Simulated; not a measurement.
# Ba4As2, PBE: a self-consistent calculation at fixed positions

Program: an electronic-structure code (development build), plane waves with its own PAW datasets. The cell is a slab in vacuum. It was generated, and needn't be a real material.

## Input

Lengths are in Å, energies in eV and positions fractional. Keys for the starting density, mixing and convergence are left out.

```yaml
crystal:
  lattice:
    - [5.026502, 0.0, 0.0]
    - [2.146811, 9.078444, 0.0]
    - [0.0, 0.0, 20.428118]
  atoms:
    - { symbol: Ba, position: [0.890832, 0.114005, 0.59981198] }
    - { symbol: Ba, position: [0.454094, 0.049191, 0.47978235] }
    - { symbol: Ba, position: [0.250405, 0.436211, 0.55819748] }
    - { symbol: Ba, position: [0.662163, 0.664863, 0.40018802] }
    - { symbol: As, position: [0.058105, 0.797639, 0.51224608] }
    - { symbol: As, position: [0.849402, 0.302489, 0.45269747] }
kpoints:
  mp_grid: { grid: [4, 2, 1], shift: [0.0, 0.5, 0.0] }
magnetization:
  spin_polarized: false
scf:
  occupations: { method: fermi_dirac }
hamiltonian:
  pseudopotentials: { kind: paw }
  xc: pbe
basis:
  ecutwfc: 420
```

## Result

- Free energy: -33512.5997 eV per cell, -5585.4333 eV per atom (its zero depends on the PAW datasets)
- Energy extrapolated to zero smearing: -33512.5271 eV per cell
- Valence electrons: 70
- k-points at the start of the run: 4
- Spin: not polarised

Electrons near each atom are the smooth valence density's integral over a sphere (radii in Å: Ba 1.40, As 1.40). The spheres may overlap, only waves up to 11 Å⁻¹ are summed, and the values aren't ionic charges.

| Atom | Electrons |
|---|---|
| Ba 1 | 7.37 |
| Ba 2 | 7.38 |
| Ba 3 | 7.34 |
| Ba 4 | 7.31 |
| As 5 | 13.89 |
| As 6 | 13.89 |

Long-wave Fourier components of the smooth valence density, as its integral over the cell times exp(-iG·r), in electrons:

| h k l | d, Å | Re | Im |
|---|---|---|---|
| 0 0 1 | 20.428 | -63.6 | -0.95 |
| 0 0 2 | 10.214 | 47.5 | 2.21 |
| 0 1 0 | 9.078 | 2.08 | -4.31 |
| 0 1 1 | 8.296 | 0.89 | 7.71 |
| 0 1 -1 | 8.296 | -5.34 | -0.49 |
| 0 0 3 | 6.809 | -28.7 | -3.63 |
| 0 1 2 | 6.786 | -0.25 | -7.59 |
| 0 1 -2 | 6.786 | 5.72 | 4.23 |
| 0 1 3 | 5.447 | -4.91 | 3.55 |
| 0 1 -3 | 5.447 | -2.44 | -5.70 |
| 0 0 4 | 5.107 | 13.4 | 4.83 |
| 1 0 0 | 4.892 | 15.1 | 6.97 |
| 1 1 0 | 4.791 | 9.98 | -0.15 |
| 1 0 1 | 4.757 | -8.27 | -1.34 |

This state isn't known to be the ground state.
